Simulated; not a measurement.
# BaYb2NiO5, LDA: a self-consistent calculation at fixed positions

Program: an electronic-structure code (development build), plane waves with its own PAW datasets. The cell is disordered. It was generated, and needn't be a real material.

## Input

Lengths are in Å, energies in eV and positions fractional. Keys for the starting density, mixing and convergence are left out.

```yaml
crystal:
  lattice:
    - [4.552899, 0.183443, 0.020957]
    - [-1.154041, 4.767307, 0.493378]
    - [-0.45455, 0.181715, 5.833876]
  atoms:
    - { symbol: Ba, position: [0.461183, 0.778418, 0.993944] }
    - { symbol: Yb, position: [0.864212, 0.376385, 0.829974] }
    - { symbol: Yb, position: [0.905837, 0.010245, 0.415903] }
    - { symbol: Ni, position: [0.43982, 0.241942, 0.248956] }
    - { symbol: O, position: [0.00652, 0.970599, 0.032133] }
    - { symbol: O, position: [0.845516, 0.479822, 0.220324] }
    - { symbol: O, position: [0.514089, 0.626432, 0.495265] }
    - { symbol: O, position: [0.506529, 0.095767, 0.612324] }
    - { symbol: O, position: [0.186658, 0.6692, 0.565389] }
kpoints:
  mp_grid: { grid: [4, 4, 3], shift: [0.5, 0.5, 0.0] }
magnetization:
  spin_polarized: false
scf:
  occupations: { method: fermi_dirac }
  lower_state_search: "off"
hamiltonian:
  pseudopotentials: { kind: paw }
  xc: lda
basis:
  ecutwfc: 420
```

## Result

- Free energy: -41450.6249 eV per cell, -4605.6250 eV per atom (its zero depends on the PAW datasets)
- Energy extrapolated to zero smearing: -41450.3810 eV per cell
- Valence electrons: 106
- k-points at the start of the run: 24
- Spin: not polarised

Electrons near each atom are the smooth valence density's integral over a sphere (radii in Å: Ba 1.40, Yb 1.40, Ni 1.38, O 0.95). The spheres may overlap, only waves up to 11 Å⁻¹ are summed, and the values aren't ionic charges.

| Atom | Electrons |
|---|---|
| Ba 1 | 7.57 |
| Yb 2 | 22.13 |
| Yb 3 | 22.16 |
| Ni 4 | 17.60 |
| O 5 | 5.58 |
| O 6 | 5.52 |
| O 7 | 5.44 |
| O 8 | 5.55 |
| O 9 | 5.51 |

Long-wave Fourier components of the smooth valence density, as its integral over the cell times exp(-iG·r), in electrons:

| h k l | d, Å | Re | Im |
|---|---|---|---|
| 0 0 1 | 5.784 | -9.12 | -9.39 |
| 0 1 0 | 4.790 | 5.78 | -19.4 |
| 1 0 0 | 4.465 | 8.74 | 18.6 |
| 0 1 1 | 3.966 | -19.7 | -20.9 |
| 1 -1 0 | 3.620 | -4.85 | -3.85 |
| 1 0 -1 | 3.613 | 6.97 | -9.43 |
| 0 1 -1 | 3.464 | -9.89 | 9.98 |
| 1 0 1 | 3.461 | -5.81 | 10.8 |
| 1 -1 -1 | 3.281 | -4.82 | 19.7 |
| 1 1 0 | 2.999 | 14.0 | 0.29 |
| 1 -1 1 | 2.893 | -21.5 | -36.2 |
| 0 0 2 | 2.892 | -3.05 | 17.0 |
| 1 1 1 | 2.726 | 13.3 | -19.5 |
| 0 1 2 | 2.641 | 26.5 | 28.4 |

This state isn't known to be the ground state.
